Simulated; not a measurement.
# Ga2O6La2, a composed functional: a self-consistent calculation at fixed positions

Program: an electronic-structure code (development build), plane waves with its own PAW datasets. The cell is strained, with displaced atoms. It was generated, and needn't be a real material.

## Input

Lengths are in Å, energies in eV and positions fractional. Keys for the starting density, mixing and convergence are left out.

```yaml
crystal:
  lattice:
    - [2.972776, 1.703922, 4.683116]
    - [-2.692799, 1.574049, 4.556233]
    - [0.027515, -3.183314, 4.585851]
  atoms:
    - { symbol: Ga, position: [0.999592, 0.999329, 0.991444] }
    - { symbol: Ga, position: [0.498424, 0.51815, 0.486151] }
    - { symbol: O, position: [0.804827, 0.691025, 0.256393] }
    - { symbol: O, position: [0.254418, 0.805804, 0.690892] }
    - { symbol: O, position: [0.676625, 0.250589, 0.804542] }
    - { symbol: O, position: [0.203818, 0.300154, 0.741216] }
    - { symbol: O, position: [0.746527, 0.211389, 0.297441] }
    - { symbol: O, position: [0.305485, 0.741366, 0.219776] }
    - { symbol: La, position: [0.24122, 0.249406, 0.265509] }
    - { symbol: La, position: [0.751762, 0.761103, 0.751751] }
kpoints:
  mp_grid: { grid: [2, 2, 2], shift: [0, 0, 0] }
magnetization:
  spin_polarized: false
scf:
  occupations: { method: methfessel_paxton, width: 0.023 }
hamiltonian:
  pseudopotentials: { kind: paw }
  xc: { preset: r2scan0, exx: 0.211 }
basis:
  ecutwfc: 500
```

## Result

The hybrid ran on the mesh above. Its free energy and density were then corrected to a 4×4×4 mesh, by adding the change that an r2SCAN run showed between the two meshes.

- Free energy: -23530.5759 eV per cell, -2353.0576 eV per atom (its zero depends on the PAW datasets)
- Valence electrons: 84
- k-points at the start of the run: 8
- Spin: not polarised

Electrons near each atom are the smooth valence density's integral over a sphere (radii in Å: Ga 1.40, O 0.95, La 1.40). The spheres may overlap, only waves up to 11 Å⁻¹ are summed, and the values aren't ionic charges.

| Atom | Electrons |
|---|---|
| Ga 1 | 12.46 |
| Ga 2 | 13.07 |
| O 3 | 5.77 |
| O 4 | 5.79 |
| O 5 | 5.75 |
| O 6 | 5.74 |
| O 7 | 5.76 |
| O 8 | 5.78 |
| La 9 | 8.06 |
| La 10 | 7.99 |

Long-wave Fourier components of the smooth valence density, as the integral over the cell of the density times exp(-iG·r), in electrons:

| h k l | d, Å | Re | Im |
|---|---|---|---|
| 1 0 0 | 4.753 | -0.73 | -0.42 |
| 1 1 1 | 4.605 | -1.49 | 0.82 |
| 0 0 1 | 4.532 | -1.79 | -0.70 |
| 0 1 0 | 4.477 | -0.25 | 0.88 |
| 1 0 1 | 3.991 | 18.0 | 2.30 |
| 1 1 0 | 3.975 | 17.8 | -0.63 |
| 0 1 1 | 3.955 | 18.3 | 1.34 |
| 2 1 1 | 2.900 | 17.8 | -0.35 |
| 1 0 -1 | 2.850 | 14.7 | 0.97 |
| 1 -1 0 | 2.828 | 14.9 | 0.41 |
| 1 1 2 | 2.791 | 16.0 | 1.39 |
| 1 2 1 | 2.760 | 16.0 | -0.66 |
| 0 1 -1 | 2.740 | 14.3 | -3.65 |
| 2 1 0 | 2.460 | -11.0 | 0.28 |

This state isn't known to be the ground state.
